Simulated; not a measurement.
# Ho3LaBi2, PBE: a self-consistent calculation at fixed positions

Program: an electronic-structure code (development build), plane waves with its own PAW datasets. The cell is a known structure type with other elements put in, then strained and with its atoms displaced. It was generated, and needn't be a real material.

## Input

Lengths are in Å, energies in eV and positions fractional. Keys for the starting density, mixing and convergence are left out.

```yaml
crystal:
  lattice:
    - [5.085605, 0.022091, -0.042036]
    - [-2.523671, 4.485525, 0.123965]
    - [-0.067449, 0.19074, 8.232314]
  atoms:
    - { symbol: Ho, position: [0.32263, 0.656026, 0.640398], spin: 4.0 }
    - { symbol: Ho, position: [0.692595, 0.347069, 0.362395], spin: 4.0 }
    - { symbol: Ho, position: [0.996567, 0.002099, 0.498304], spin: 4.0 }
    - { symbol: La, position: [0.974077, 0.983241, 0.001379] }
    - { symbol: Bi, position: [0.325148, 0.649895, 0.255912] }
    - { symbol: Bi, position: [0.673307, 0.338441, 0.743119] }
kpoints:
  mp_grid: { grid: [4, 4, 3], shift: [0.0, 0.0, 0.0] }
magnetization:
  spin_polarized: true
scf:
  occupations: { method: fermi_dirac, width: 0.1182 }
hamiltonian:
  pseudopotentials: { kind: paw }
  xc: pbe
basis:
  ecutwfc: 420
```

## Result

- Free energy: -65003.6703 eV per cell, -10833.9450 eV per atom (its zero depends on the PAW datasets)
- Energy extrapolated to zero smearing: -65003.3554 eV per cell
- Valence electrons: 104
- k-points at the start of the run: 26
- Spin: collinear
- Total spin moment of the cell: about 10.9 μB

Electrons near each atom are the smooth valence density's integral over a sphere (radii in Å: Ho 1.40, La 1.40, Bi 1.40). The spheres may overlap, only waves up to 11 Å⁻¹ are summed, and the values aren't ionic charges. The spin moments are the program's own, from other spheres that don't overlap.

| Atom | Electrons | Spin moment, μB |
|---|---|---|
| Ho 1 | 19.05 | 3.50 |
| Ho 2 | 19.07 | 3.50 |
| Ho 3 | 19.05 | 3.45 |
| La 4 | 8.12 | 0.09 |
| Bi 5 | 13.02 | -0.01 |
| Bi 6 | 13.02 | -0.01 |

Long-wave Fourier components of the smooth valence density, as its integral over the cell times exp(-iG·r), in electrons:

| h k l | d, Å | Re | Im |
|---|---|---|---|
| 0 0 1 | 8.225 | -36.3 | -0.08 |
| 0 1 0 | 4.493 | -7.97 | 0.21 |
| 1 0 0 | 4.443 | -0.18 | 2.03 |
| 1 -1 0 | 4.408 | -5.15 | 1.98 |
| 0 0 2 | 4.112 | -4.17 | 0.21 |
| 0 1 1 | 4.022 | -1.13 | 1.47 |
| 1 -1 -1 | 3.947 | 3.95 | -0.32 |
| 1 0 1 | 3.922 | 2.54 | -1.49 |
| 1 0 -1 | 3.896 | -6.01 | 1.40 |
| 0 1 -1 | 3.869 | 5.03 | 0.45 |
| 1 -1 1 | 3.827 | -1.74 | -0.50 |
| 0 1 2 | 3.106 | 51.3 | 0.12 |
| 1 -1 -2 | 3.064 | 6.28 | 0.58 |
| 1 0 2 | 3.030 | 3.26 | 2.76 |

This state isn't known to be the ground state. An open f shell has many self-consistent states, and a run often ends in a higher one.
